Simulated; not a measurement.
# Ru4La2, PBE: a self-consistent calculation at fixed positions

Program: an electronic-structure code (development build), plane waves with its own PAW datasets. The cell is a known structure type with other elements put in, then strained and with its atoms displaced. It was generated, and needn't be a real material.

## Input

Lengths are in Å, energies in eV and positions fractional. Keys for the starting density, mixing and convergence are left out.

```yaml
crystal:
  lattice:
    - [0.007435, 3.873711, 3.860791]
    - [3.88073, -0.000929, 3.869156]
    - [3.883807, 3.885152, -0.004006]
  atoms:
    - { symbol: Ru, position: [0.577964, 0.609545, 0.656436] }
    - { symbol: Ru, position: [0.125995, 0.611336, 0.638254] }
    - { symbol: Ru, position: [0.595068, 0.663417, 0.110287] }
    - { symbol: Ru, position: [0.65257, 0.114712, 0.624989] }
    - { symbol: La, position: [0.008632, 0.998721, 0.003531] }
    - { symbol: La, position: [0.272244, 0.279159, 0.207447] }
kpoints:
  mp_grid: { grid: [4, 4, 4], shift: [0.0, 0.5, 0.5] }
magnetization:
  spin_polarized: false
scf:
  occupations: { method: fermi_dirac }
  lower_state_search: "off"
hamiltonian:
  pseudopotentials: { kind: paw }
  xc: pbe
basis:
  ecutwfc: 420
```

## Result

- Free energy: -36015.2118 eV per cell, -6002.5353 eV per atom (its zero depends on the PAW datasets)
- Energy extrapolated to zero smearing: -36015.0800 eV per cell
- Valence electrons: 86
- k-points at the start of the run: 32
- Spin: not polarised

Electrons near each atom are the smooth valence density's integral over a sphere (radii in Å: Ru 1.40, La 1.40). The spheres may overlap, only waves up to 11 Å⁻¹ are summed, and the values aren't ionic charges.

| Atom | Electrons |
|---|---|
| Ru 1 | 15.22 |
| Ru 2 | 15.18 |
| Ru 3 | 15.17 |
| Ru 4 | 15.15 |
| La 5 | 8.40 |
| La 6 | 8.44 |

Long-wave Fourier components of the smooth valence density, as its integral over the cell times exp(-iG·r), in electrons:

| h k l | d, Å | Re | Im |
|---|---|---|---|
| 0 0 1 | 4.482 | -5.80 | 14.4 |
| 0 1 0 | 4.477 | -10.9 | 12.0 |
| 1 1 1 | 4.476 | -13.2 | -9.30 |
| 1 0 0 | 4.464 | -14.2 | 7.30 |
| 1 0 1 | 3.880 | -3.06 | -1.47 |
| 0 1 1 | 3.878 | -0.15 | -0.66 |
| 1 1 0 | 3.867 | 4.50 | 2.39 |
| 1 1 2 | 2.747 | 6.56 | -2.51 |
| 0 1 -1 | 2.743 | 6.26 | 5.01 |
| 1 2 1 | 2.740 | 6.72 | -4.27 |
| 1 -1 0 | 2.739 | 5.96 | 8.26 |
| 1 0 -1 | 2.737 | 5.21 | -0.29 |
| 2 1 1 | 2.735 | 6.97 | -5.62 |
| 1 0 2 | 2.342 | 10.0 | 13.3 |

This state isn't known to be the ground state.
